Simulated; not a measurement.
# ErS2Tl, r2SCAN +U: a self-consistent calculation at fixed positions

Program: an electronic-structure code (development build), plane waves with its own PAW datasets. The cell matches entry 1537499 of the Crystallography Open Database, at 1.035 times its volume per atom.

## Input

Lengths are in Å, energies in eV and positions fractional. Keys for the starting density, mixing and convergence are left out.

```yaml
crystal:
  lattice:
    - [2.002682, 3.468746, 0.0]
    - [-2.002682, 3.468746, 0.0]
    - [-2.002682, 1.156245, 7.575802]
  atoms:
    - { symbol: Er, position: [0.0, 0.0, 0.0] }
    - { symbol: S, position: [0.264, 0.472, 0.792] }
    - { symbol: S, position: [0.736, 0.528, 0.208] }
    - { symbol: Tl, position: [0.5, 0.0, 0.5] }
kpoints:
  mp_grid: { grid: [5, 5, 3], shift: [0.0, 0.0, 0.0] }
magnetization:
  spin_polarized: false
scf:
  occupations: { method: fermi_dirac }
hamiltonian:
  pseudopotentials: { kind: paw }
  xc: r2scan
  hubbard:
    projectors: all-electron-ortho-atomic
    sites: [{ species: Er, l: f, u_eff: 5.66 }]
basis:
  ecutwfc: 500
```

## Result

- Free energy: -25371.3072 eV per cell, -6342.8268 eV per atom (its zero depends on the PAW datasets)
- Energy extrapolated to zero smearing: -25371.2507 eV per cell
- Valence electrons: 47
- k-points at the start of the run: 24
- Spin: not polarised

Electrons near each atom are the smooth valence density's integral over a sphere (radii in Å: Er 1.40, S 1.32, Tl 1.40). The spheres may overlap, only waves up to 11 Å⁻¹ are summed, and the values aren't ionic charges.

| Atom | Electrons |
|---|---|
| Er 1 | 19.90 |
| S 2 | 5.31 |
| S 3 | 5.31 |
| Tl 4 | 11.14 |

Eigenvalues of the Hubbard occupation matrices (for one spin):

- Er 1 4f: 0.01 0.76 1.00 1.00 1.00 1.00 1.00

Long-wave Fourier components of the smooth valence density, as its integral over the cell times exp(-iG·r), in electrons:

| h k l | d, Å | Re | Im |
|---|---|---|---|
| 0 0 1 | 7.576 | 11.5 | 0.00 |
| 0 0 2 | 3.788 | 18.6 | 0.00 |
| 1 0 0 | 3.429 | 7.22 | 0.00 |
| 1 1 0 | 3.429 | 7.22 | 0.00 |
| 0 1 1 | 3.429 | 7.22 | 0.00 |
| 1 1 1 | 3.318 | 16.9 | 0.00 |
| 0 1 0 | 3.318 | 16.9 | 0.00 |
| 1 0 -1 | 3.318 | 16.9 | 0.00 |
| 1 0 1 | 2.961 | 26.1 | 0.00 |
| 1 1 -1 | 2.961 | 26.1 | 0.00 |
| 0 1 2 | 2.961 | 26.1 | 0.00 |
| 0 1 -1 | 2.757 | 5.46 | 0.00 |
| 1 1 2 | 2.757 | 5.45 | 0.00 |
| 1 0 -2 | 2.757 | 5.45 | 0.00 |

This state isn't known to be the ground state.
